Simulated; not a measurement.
# Te5, a composed functional: a self-consistent calculation at fixed positions

Program: an electronic-structure code (development build), plane waves with its own PAW datasets. The system is an isolated atom, molecule or cluster in a periodic box.

## Input

Lengths are in Å, energies in eV and positions fractional. Keys for the starting density, mixing and convergence are left out.

```yaml
crystal:
  lattice:
    - [14.101337, 0.0, 0.0]
    - [0.0, 13.857121, 0.0]
    - [0.0, 0.0, 10.598705]
  atoms:
    - { symbol: Te, position: [0.531202605, 0.698614247, 0.605957645] }
    - { symbol: Te, position: [0.296166159, 0.512807441, 0.579735947] }
    - { symbol: Te, position: [0.497294361, 0.503436237, 0.500718716] }
    - { symbol: Te, position: [0.703833841, 0.483235137, 0.422596205] }
    - { symbol: Te, position: [0.467328849, 0.301385753, 0.394042355] }
kpoints:
  mp_grid: { grid: [1, 1, 1], shift: [0.0, 0.0, 0.0] }
magnetization:
  spin_polarized: false
scf:
  occupations: { method: fermi_dirac }
  lower_state_search: "off"
hamiltonian:
  pseudopotentials: { kind: paw }
  xc: { exchange: { slater: 0.63, b88: 0.37 }, correlation: pbe }
basis:
  ecutwfc: 420
```

## Result

- Free energy: -34262.2470 eV per cell, -6852.4494 eV per atom (its zero depends on the PAW datasets)
- Energy extrapolated to zero smearing: -34261.9812 eV per cell
- Valence electrons: 80
- k-points at the start of the run: 1
- Spin: not polarised

Electrons near each atom are the smooth valence density's integral over a sphere (radii in Å: Te 1.40). The spheres may overlap, only waves up to 11 Å⁻¹ are summed, and the values aren't ionic charges.

| Atom | Electrons |
|---|---|
| Te 1 | 13.88 |
| Te 2 | 13.88 |
| Te 3 | 13.82 |
| Te 4 | 13.86 |
| Te 5 | 13.86 |

Long-wave Fourier components of the smooth valence density, as its integral over the cell times exp(-iG·r), in electrons:

| h k l | d, Å | Re | Im |
|---|---|---|---|
| 1 0 0 | 14.101 | -54.8 | -0.40 |
| 0 1 0 | 13.857 | -56.2 | -0.06 |
| 0 0 1 | 10.599 | -65.7 | 0.26 |
| 1 1 0 | 9.884 | 30.0 | 0.09 |
| 1 -1 0 | 9.884 | 36.0 | 0.56 |
| 1 0 1 | 8.472 | 54.6 | 0.12 |
| 1 0 -1 | 8.472 | 35.1 | 0.39 |
| 0 1 1 | 8.419 | 29.3 | -0.25 |
| 0 1 -1 | 8.419 | 66.3 | 0.28 |
| 1 1 1 | 7.228 | -21.5 | 0.09 |
| 1 1 -1 | 7.228 | -31.4 | -0.03 |
| 1 -1 1 | 7.228 | -59.0 | -0.24 |
| 1 -1 -1 | 7.228 | -1.90 | -0.63 |
| 2 0 0 | 7.051 | 16.5 | 0.73 |

This state isn't known to be the ground state.
